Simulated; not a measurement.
# Li2O6TeGe, r2SCAN: a self-consistent calculation at fixed positions

Program: an electronic-structure code (development build), plane waves with its own PAW datasets. The cell is a crystal's, with a point defect. It was generated, and needn't be a real material.

## Input

Lengths are in Å, energies in eV and positions fractional. Keys for the starting density, mixing and convergence are left out.

```yaml
crystal:
  lattice:
    - [2.562952, 4.391597, 0.032867]
    - [-2.463882, 4.334399, 0.003649]
    - [-0.005078, -2.888501, 4.781031]
  atoms:
    - { symbol: Li, position: [0.331854, 0.283542, 0.893751] }
    - { symbol: Li, position: [0.993144, 0.022087, 0.082851] }
    - { symbol: O, position: [0.488637, 0.550477, 0.522401] }
    - { symbol: Te, position: [0.760564, 0.897214, 0.486408] }
    - { symbol: Ge, position: [0.864347, 0.653461, 0.745101] }
    - { symbol: O, position: [0.167505, 0.912498, 0.730041] }
    - { symbol: O, position: [0.581271, 0.217389, 0.704817] }
    - { symbol: O, position: [0.085555, 0.473693, 0.303295] }
    - { symbol: O, position: [0.751017, 0.107739, 0.32433] }
    - { symbol: O, position: [0.471069, 0.696344, 0.289094] }
kpoints:
  mp_grid: { grid: [4, 5, 4], shift: [0.5, 0.0, 0.0] }
magnetization:
  spin_polarized: false
scf:
  occupations: { method: fermi_dirac, width: 0.112 }
  lower_state_search: "off"
hamiltonian:
  pseudopotentials: { kind: paw }
  xc: r2scan
basis:
  ecutwfc: 500
```

## Result

- Free energy: -15098.6822 eV per cell, -1509.8682 eV per atom (its zero depends on the PAW datasets)
- Energy extrapolated to zero smearing: -15098.5742 eV per cell
- Valence electrons: 72
- k-points at the start of the run: 40
- Spin: not polarised

Electrons near each atom are the smooth valence density's integral over a sphere (radii in Å: Li 1.40, O 0.95, Te 1.40, Ge 1.40). The spheres may overlap, only waves up to 11 Å⁻¹ are summed, and the values aren't ionic charges.

| Atom | Electrons |
|---|---|
| Li 1 | 3.45 |
| Li 2 | 3.33 |
| O 3 | 5.41 |
| Te 4 | 17.25 |
| Ge 5 | 13.67 |
| O 6 | 5.68 |
| O 7 | 6.03 |
| O 8 | 5.55 |
| O 9 | 5.99 |
| O 10 | 5.70 |

Long-wave Fourier components of the smooth valence density, as its integral over the cell times exp(-iG·r), in electrons:

| h k l | d, Å | Re | Im |
|---|---|---|---|
| 0 0 1 | 4.793 | -21.6 | 7.10 |
| 1 0 0 | 4.223 | 1.95 | 17.4 |
| 1 1 -1 | 4.165 | 3.45 | -3.13 |
| 0 1 0 | 4.124 | 2.44 | 13.5 |
| 1 1 0 | 3.743 | -4.53 | 14.1 |
| 1 0 -1 | 3.728 | 8.19 | -16.8 |
| 0 1 -1 | 3.708 | 1.26 | -7.69 |
| 1 0 1 | 2.803 | 2.29 | -7.93 |
| 1 1 -2 | 2.763 | 6.59 | 8.77 |
| 0 1 1 | 2.753 | -6.06 | -7.54 |
| 2 1 -1 | 2.542 | -2.64 | 3.74 |
| 1 -1 0 | 2.513 | 6.44 | 1.10 |
| 1 2 -1 | 2.493 | -2.21 | -6.85 |
| 1 1 1 | 2.410 | -1.68 | -12.0 |

This state isn't known to be the ground state.
